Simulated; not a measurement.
# La2Fe2As2O2, r2SCAN +U: a self-consistent calculation at fixed positions

Program: an electronic-structure code (development build), plane waves with its own PAW datasets. The cell matches entry 4107570 of the Crystallography Open Database, at 1.030 times its volume per atom.

## Input

Lengths are in Å, energies in eV and positions fractional. Keys for the starting density, mixing and convergence are left out.

```yaml
crystal:
  lattice:
    - [4.07567153, 0.0, 0.0]
    - [0.0, 4.07567153, 0.0]
    - [0.0, 0.0, 8.82828351]
  atoms:
    - { symbol: La, position: [0.25, 0.25, 0.14154], spin: 0.0 }
    - { symbol: La, position: [0.75, 0.75, 0.85846], spin: 0.0 }
    - { symbol: Fe, position: [0.75, 0.25, 0.5], spin: 4.0 }
    - { symbol: Fe, position: [0.25, 0.75, 0.5], spin: -4.0 }
    - { symbol: As, position: [0.25, 0.25, 0.6512], spin: 0.0 }
    - { symbol: As, position: [0.75, 0.75, 0.3488], spin: 0.0 }
    - { symbol: O, position: [0.75, 0.25, 0.0], spin: 0.0 }
    - { symbol: O, position: [0.25, 0.75, 0.0], spin: 0.0 }
kpoints:
  mp_grid: { grid: [5, 5, 2], shift: [0.0, 0.0, 0.5] }
magnetization:
  spin_polarized: true
scf:
  occupations: { method: fermi_dirac }
hamiltonian:
  pseudopotentials: { kind: paw }
  xc: r2scan
  hubbard:
    projectors: all-electron-ortho-atomic
    sites: [{ species: Fe, l: d, u_eff: 1.55 }]
basis:
  ecutwfc: 500
```

## Result

- Free energy: -32376.2689 eV per cell, -4047.0336 eV per atom (its zero depends on the PAW datasets)
- Energy extrapolated to zero smearing: -32376.2463 eV per cell
- Valence electrons: 96
- k-points at the start of the run: 25 (the crystal's symmetry wasn't imposed)
- Spin: collinear
- Total spin moment of the cell: about 0.1 μB

Electrons near each atom are the smooth valence density's integral over a sphere (radii in Å: La 1.40, Fe 1.40, As 1.40, O 0.95). The spheres may overlap, only waves up to 11 Å⁻¹ are summed, and the values aren't ionic charges. The spin moments are the program's own, from other spheres that don't overlap.

| Atom | Electrons | Spin moment, μB |
|---|---|---|
| La 1 | 8.23 | -0.01 |
| La 2 | 8.23 | -0.01 |
| Fe 3 | 15.59 | 3.00 |
| Fe 4 | 15.60 | -2.94 |
| As 5 | 14.40 | 0.03 |
| As 6 | 14.40 | 0.03 |
| O 7 | 5.74 | 0.00 |
| O 8 | 5.74 | 0.00 |

Long-wave Fourier components of the smooth valence density, as its integral over the cell times exp(-iG·r), in electrons:

| h k l | d, Å | Re | Im |
|---|---|---|---|
| 0 0 1 | 8.828 | -23.3 | 0.00 |
| 0 0 2 | 4.414 | 27.1 | 0.00 |
| 0 1 0 | 4.076 | 0.00 | 0.02 |
| 1 0 0 | 4.076 | 0.00 | -0.02 |
| 0 1 1 | 3.700 | 10.2 | -0.01 |
| 0 1 -1 | 3.700 | -10.2 | -0.01 |
| 1 0 1 | 3.700 | 10.2 | 0.01 |
| 1 0 -1 | 3.700 | -10.2 | 0.01 |
| 0 1 2 | 2.994 | -27.0 | -0.01 |
| 0 1 -2 | 2.994 | 27.0 | -0.01 |
| 1 0 2 | 2.994 | -27.0 | 0.01 |
| 1 0 -2 | 2.994 | 27.0 | 0.01 |
| 0 0 3 | 2.943 | -1.23 | 0.00 |
| 1 1 0 | 2.882 | 4.04 | 0.00 |

This state isn't known to be the ground state.
